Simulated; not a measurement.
# B4Ce2, PBE with spin-orbit coupling: a self-consistent calculation at fixed positions

Program: an electronic-structure code (development build), plane waves with its own PAW datasets. The cell is a known structure type with other elements put in, then strained and with its atoms displaced. It was generated, and needn't be a real material.

## Input

Lengths are in Å, energies in eV and positions fractional. Keys for the starting density, mixing and convergence are left out.

```yaml
crystal:
  lattice:
    - [-0.110941, 3.776476, 0.061706]
    - [3.781387, -0.110941, 0.015703]
    - [1.809349, 1.731089, -6.015823]
  atoms:
    - { symbol: B, position: [0.409613, 0.409211, 0.170556] }
    - { symbol: B, position: [0.15337, 0.67984, 0.662437] }
    - { symbol: B, position: [0.331931, 0.814267, 0.341012] }
    - { symbol: B, position: [0.571544, 0.592034, 0.829936] }
    - { symbol: Ce, position: [0.010964, 0.008809, 0.992461], spin: 1, spin_axis: [0.27767, 0.26566, -0.92321] }
    - { symbol: Ce, position: [0.755962, 0.264359, 0.497252], spin: 1, spin_axis: [0.27767, 0.26566, -0.92321] }
kpoints:
  mp_grid: { grid: [5, 5, 3], shift: [0.5, 0.0, 0.0] }
magnetization:
  noncollinear: true
  spin_orbit: true
scf:
  occupations: { method: fermi_dirac }
hamiltonian:
  pseudopotentials: { kind: paw_fr }
  xc: pbe
basis:
  ecutwfc: 420
```

## Result

- Free energy: -13787.5801 eV per cell, -2297.9300 eV per atom (its zero depends on the PAW datasets)
- Energy extrapolated to zero smearing: -13787.4817 eV per cell
- Valence electrons: 36
- k-points at the start of the run: 75
- Spin: spinor wavefunctions, with every site's spin moment under 0.01 μB

Electrons near each atom are the smooth valence density's integral over a sphere (radii in Å: B 1.15, Ce 1.40). The spheres may overlap, only waves up to 11 Å⁻¹ are summed, and the values aren't ionic charges.

| Atom | Electrons |
|---|---|
| B 1 | 2.62 |
| B 2 | 2.68 |
| B 3 | 2.66 |
| B 4 | 2.63 |
| Ce 5 | 9.40 |
| Ce 6 | 9.43 |

Long-wave Fourier components of the smooth valence density, as its integral over the cell times exp(-iG·r), in electrons:

| h k l | d, Å | Re | Im |
|---|---|---|---|
| 0 0 1 | 6.052 | -0.28 | 0.30 |
| 1 0 0 | 3.634 | 3.34 | 2.45 |
| 0 1 0 | 3.615 | 2.45 | -3.11 |
| 0 1 1 | 3.595 | 3.37 | 3.03 |
| 1 0 1 | 3.566 | 2.76 | -3.12 |
| 0 0 2 | 3.026 | 6.41 | 0.64 |
| 1 0 -1 | 2.802 | 3.70 | -4.39 |
| 0 1 -1 | 2.771 | 4.44 | 3.06 |
| 1 -1 0 | 2.750 | 0.00 | -0.17 |
| 0 1 2 | 2.744 | 3.53 | -3.66 |
| 1 0 2 | 2.710 | 3.82 | 3.49 |
| 1 1 1 | 2.593 | -0.01 | 0.12 |
| 1 -1 -1 | 2.520 | 8.14 | 0.03 |
| 1 -1 1 | 2.488 | 8.13 | 0.38 |

This state isn't known to be the ground state. An open f shell has many self-consistent states, and a run often ends in a higher one.
